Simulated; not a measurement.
# Ba2Fe2Bi2F2, a composed functional: a self-consistent calculation at fixed positions

Program: an electronic-structure code (development build), plane waves with its own PAW datasets. The cell is a known structure type with other elements put in, at an estimated volume. It was generated, and needn't be a real material.

## Input

Lengths are in Å, energies in eV and positions fractional. Keys for the starting density, mixing and convergence are left out.

```yaml
crystal:
  lattice:
    - [4.405329, 0.0, 0.0]
    - [0.0, 4.405329, 0.0]
    - [0.0, 0.0, 9.370174]
  atoms:
    - { symbol: Ba, position: [0.25, 0.25, 0.35865] }
    - { symbol: Ba, position: [0.75, 0.75, 0.64135] }
    - { symbol: Fe, position: [0.25, 0.75, 0.0] }
    - { symbol: Fe, position: [0.75, 0.25, 0.0] }
    - { symbol: Bi, position: [0.25, 0.25, 0.81486] }
    - { symbol: Bi, position: [0.75, 0.75, 0.18514] }
    - { symbol: F, position: [0.25, 0.75, 0.5] }
    - { symbol: F, position: [0.75, 0.25, 0.5] }
kpoints:
  mp_grid: { grid: [3, 3, 1], shift: [0, 0, 0] }
magnetization:
  spin_polarized: false
scf:
  occupations: { method: gaussian, width: 0.1147 }
hamiltonian:
  pseudopotentials: { kind: paw }
  xc:
    exchange: pbe
    correlation: pbe
    exx: [{ coeff: 0.154, omega: 1.14 }, { coeff: 0.067 }]
basis:
  ecutwfc: 420
```

## Result

The hybrid ran on the mesh above. Its free energy and density were then corrected to a 4×4×2 mesh, by adding the change that a PBE run showed between the two meshes.

- Free energy: -47277.9573 eV per cell, -5909.7447 eV per atom (its zero depends on the PAW datasets)
- Valence electrons: 96
- k-points at the start of the run: 3
- Spin: not polarised

Electrons near each atom are the smooth valence density's integral over a sphere (radii in Å: Ba 1.40, Fe 1.40, Bi 1.40, F 0.96). The spheres may overlap, only waves up to 11 Å⁻¹ are summed, and the values aren't ionic charges.

| Atom | Electrons |
|---|---|
| Ba 1 | 7.41 |
| Ba 2 | 7.41 |
| Fe 3 | 15.28 |
| Fe 4 | 15.28 |
| Bi 5 | 12.97 |
| Bi 6 | 12.97 |
| F 7 | 6.75 |
| F 8 | 6.75 |

Long-wave Fourier components of the smooth valence density, as its integral over the cell times exp(-iG·r), in electrons:

| h k l | d, Å | Re | Im |
|---|---|---|---|
| 0 0 1 | 9.370 | 17.2 | 0.00 |
| 0 0 2 | 4.685 | 22.4 | 0.00 |
| 0 1 1 | 3.987 | 10.7 | 0.00 |
| 0 1 -1 | 3.987 | -10.7 | 0.00 |
| 1 0 1 | 3.987 | 10.7 | 0.00 |
| 1 0 -1 | 3.987 | -10.7 | 0.00 |
| 0 1 2 | 3.209 | 19.8 | 0.00 |
| 0 1 -2 | 3.209 | -19.8 | 0.00 |
| 1 0 2 | 3.209 | 19.8 | 0.00 |
| 1 0 -2 | 3.209 | -19.8 | 0.00 |
| 0 0 3 | 3.123 | 3.10 | 0.00 |
| 1 1 0 | 3.115 | 10.8 | 0.00 |
| 1 -1 0 | 3.115 | -10.8 | 0.00 |
| 1 1 1 | 2.956 | 9.76 | 0.00 |

This state isn't known to be the ground state.
